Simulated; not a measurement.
# Li2Co2O6, a composed functional: a self-consistent calculation at fixed positions

Program: an electronic-structure code (development build), plane waves with its own PAW datasets. The cell is disordered. It was generated, and needn't be a real material.

## Input

Lengths are in Å, energies in eV and positions fractional. Keys for the starting density, mixing and convergence are left out.

```yaml
crystal:
  lattice:
    - [4.385562, 0.167225, 0.368364]
    - [0.212901, 5.298674, -1.084422]
    - [-0.216894, 0.274008, 4.706354]
  atoms:
    - { symbol: Li, position: [0.283367, 0.908941, 0.92846] }
    - { symbol: Li, position: [0.280462, 0.103321, 0.457716] }
    - { symbol: Co, position: [0.658884, 0.680641, 0.271069] }
    - { symbol: Co, position: [0.546541, 0.469651, 0.73761] }
    - { symbol: O, position: [0.553249, 0.247509, 0.103018] }
    - { symbol: O, position: [0.811903, 0.79665, 0.853513] }
    - { symbol: O, position: [0.759924, 0.08501, 0.710509] }
    - { symbol: O, position: [0.0936, 0.359337, 0.159709] }
    - { symbol: O, position: [0.044374, 0.435398, 0.798858] }
    - { symbol: O, position: [0.7978, 0.078925, 0.322152] }
kpoints:
  mp_grid: { grid: [4, 4, 4], shift: [0.0, 0.0, 0.0] }
magnetization:
  spin_polarized: false
scf:
  occupations: { method: fermi_dirac }
  lower_state_search: "off"
hamiltonian:
  pseudopotentials: { kind: paw }
  xc: { exchange: pbe, correlation: pbe }
basis:
  ecutwfc: 420
```

## Result

- Free energy: -14046.4334 eV per cell, -1404.6433 eV per atom (its zero depends on the PAW datasets)
- Energy extrapolated to zero smearing: -14046.1960 eV per cell
- Valence electrons: 76
- k-points at the start of the run: 36
- Spin: not polarised

Electrons near each atom are the smooth valence density's integral over a sphere (radii in Å: Li 1.40, Co 1.39, O 0.95). The spheres may overlap, only waves up to 11 Å⁻¹ are summed, and the values aren't ionic charges.

| Atom | Electrons |
|---|---|
| Li 1 | 2.62 |
| Li 2 | 2.75 |
| Co 3 | 16.04 |
| Co 4 | 16.26 |
| O 5 | 5.35 |
| O 6 | 5.39 |
| O 7 | 5.34 |
| O 8 | 5.28 |
| O 9 | 5.34 |
| O 10 | 5.36 |

Long-wave Fourier components of the smooth valence density, as its integral over the cell times exp(-iG·r), in electrons:

| h k l | d, Å | Re | Im |
|---|---|---|---|
| 0 1 0 | 5.344 | -14.8 | -1.16 |
| 0 0 1 | 4.664 | 5.00 | 2.37 |
| 1 0 0 | 4.391 | -14.3 | 24.3 |
| 0 1 -1 | 3.803 | -9.61 | 6.56 |
| 1 1 0 | 3.508 | 0.00 | -3.14 |
| 1 -1 0 | 3.288 | 20.1 | 4.03 |
| 0 1 1 | 3.282 | 3.30 | -8.56 |
| 1 0 1 | 3.278 | 5.69 | -4.09 |
| 1 0 -1 | 3.122 | -1.30 | -1.09 |
| 1 1 -1 | 2.885 | 5.14 | -11.9 |
| 1 -1 1 | 2.865 | 3.20 | -4.15 |
| 1 1 1 | 2.729 | -13.5 | 17.3 |
| 0 2 0 | 2.672 | 3.13 | -2.87 |
| 1 -1 -1 | 2.539 | -9.15 | -0.70 |

This state isn't known to be the ground state.
